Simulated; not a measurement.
# Pb2Au2Eu2, PBE: a self-consistent calculation at fixed positions

Program: an electronic-structure code (development build), plane waves with its own PAW datasets. The cell is a known structure type with other elements put in, then strained and with its atoms displaced. It was generated, and needn't be a real material.

## Input

Lengths are in Å, energies in eV and positions fractional. Keys for the starting density, mixing and convergence are left out.

```yaml
crystal:
  lattice:
    - [2.408212, 4.058642, 0.020433]
    - [-2.635371, 4.189792, 0.049808]
    - [-0.053389, 0.073708, 8.68153]
  atoms:
    - { symbol: Pb, position: [0.324028, 0.335265, 0.257933] }
    - { symbol: Pb, position: [0.658217, 0.671702, 0.762405] }
    - { symbol: Au, position: [0.332579, 0.325646, 0.754812] }
    - { symbol: Au, position: [0.644307, 0.6765, 0.249271] }
    - { symbol: Eu, position: [0.98871, 0.023104, 0.000236] }
    - { symbol: Eu, position: [0.031598, 0.982194, 0.499751] }
kpoints:
  mp_grid: { grid: [4, 4, 2], shift: [0.0, 0.0, 0.0] }
magnetization:
  spin_polarized: false
scf:
  occupations: { method: fermi_dirac }
  lower_state_search: "off"
hamiltonian:
  pseudopotentials: { kind: paw }
  xc: pbe
basis:
  ecutwfc: 420
```

## Result

- Free energy: -67633.9277 eV per cell, -11272.3213 eV per atom (its zero depends on the PAW datasets)
- Energy extrapolated to zero smearing: -67633.0074 eV per cell
- Valence electrons: 100
- k-points at the start of the run: 20
- Spin: not polarised

Electrons near each atom are the smooth valence density's integral over a sphere (radii in Å: Pb 1.40, Au 1.40, Eu 1.40). The spheres may overlap, only waves up to 11 Å⁻¹ are summed, and the values aren't ionic charges.

| Atom | Electrons |
|---|---|
| Pb 1 | 12.12 |
| Pb 2 | 12.12 |
| Au 3 | 17.81 |
| Au 4 | 17.81 |
| Eu 5 | 14.63 |
| Eu 6 | 14.63 |

Long-wave Fourier components of the smooth valence density, as its integral over the cell times exp(-iG·r), in electrons:

| h k l | d, Å | Re | Im |
|---|---|---|---|
| 0 0 1 | 8.680 | 0.98 | -0.08 |
| 0 1 0 | 4.404 | 1.11 | -0.10 |
| 0 0 2 | 4.340 | -25.0 | 3.36 |
| 1 0 0 | 4.199 | -2.20 | -3.31 |
| 1 1 0 | 4.119 | -0.28 | -3.24 |
| 0 1 1 | 3.957 | 8.52 | -2.11 |
| 0 1 -1 | 3.898 | -9.25 | -2.42 |
| 1 0 -1 | 3.782 | -7.30 | 3.02 |
| 1 0 1 | 3.779 | 6.83 | 4.55 |
| 1 1 1 | 3.746 | -8.70 | -1.66 |
| 1 1 -1 | 3.698 | 8.01 | 0.50 |
| 0 1 2 | 3.120 | 38.5 | -1.79 |
| 0 1 -2 | 3.063 | 37.2 | 0.70 |
| 1 0 -2 | 3.019 | 39.2 | 1.42 |

This state isn't known to be the ground state.
